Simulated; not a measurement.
# Tl4O2, PBEsol: a self-consistent calculation at fixed positions

Program: an electronic-structure code (development build), plane waves with its own PAW datasets. The cell is disordered. It was generated, and needn't be a real material.

## Input

Lengths are in Å, energies in eV and positions fractional. Keys for the starting density, mixing and convergence are left out.

```yaml
crystal:
  lattice:
    - [5.233123, 0.284043, -0.518645]
    - [-0.386196, 5.55411, 0.325434]
    - [0.26413, -0.057304, 4.850331]
  atoms:
    - { symbol: Tl, position: [0.291496, 0.775501, 0.302544] }
    - { symbol: Tl, position: [0.797137, 0.442357, 0.21852] }
    - { symbol: Tl, position: [0.266633, 0.25458, 0.596007] }
    - { symbol: Tl, position: [0.762608, 0.943892, 0.682709] }
    - { symbol: O, position: [0.123171, 0.641913, 0.818529] }
    - { symbol: O, position: [0.315281, 0.362515, 0.088552] }
kpoints:
  mp_grid: { grid: [4, 3, 4], shift: [0.0, 0.0, 0.5] }
magnetization:
  spin_polarized: false
scf:
  occupations: { method: gaussian, width: 0.1553 }
  lower_state_search: "off"
hamiltonian:
  pseudopotentials: { kind: paw }
  xc: pbesol
basis:
  ecutwfc: 420
```

## Result

- Free energy: -46299.3993 eV per cell, -7716.5665 eV per atom (its zero depends on the PAW datasets)
- Energy extrapolated to zero smearing: -46299.3864 eV per cell
- Valence electrons: 64
- k-points at the start of the run: 24
- Spin: not polarised

Electrons near each atom are the smooth valence density's integral over a sphere (radii in Å: Tl 1.40, O 0.95). The spheres may overlap, only waves up to 11 Å⁻¹ are summed, and the values aren't ionic charges.

| Atom | Electrons |
|---|---|
| Tl 1 | 11.21 |
| Tl 2 | 11.17 |
| Tl 3 | 11.23 |
| Tl 4 | 11.19 |
| O 5 | 5.36 |
| O 6 | 5.39 |

Long-wave Fourier components of the smooth valence density, as its integral over the cell times exp(-iG·r), in electrons:

| h k l | d, Å | Re | Im |
|---|---|---|---|
| 0 1 0 | 5.571 | -5.71 | -0.15 |
| 1 0 0 | 5.260 | 1.83 | -9.17 |
| 0 0 1 | 4.849 | -6.59 | -2.35 |
| 1 -1 0 | 3.861 | -1.92 | 1.99 |
| 1 1 0 | 3.789 | -4.24 | 6.83 |
| 0 1 1 | 3.736 | -7.72 | 13.2 |
| 1 0 -1 | 3.646 | 3.27 | -1.90 |
| 0 1 -1 | 3.584 | -10.2 | -11.2 |
| 1 0 1 | 3.489 | -0.49 | 6.03 |
| 1 -1 -1 | 3.115 | 5.55 | -14.0 |
| 1 1 -1 | 2.990 | 20.8 | 11.9 |
| 1 1 1 | 2.981 | -14.8 | -9.02 |
| 1 -1 1 | 2.934 | -12.2 | 8.00 |
| 0 2 0 | 2.785 | -4.35 | 10.7 |

This state isn't known to be the ground state.
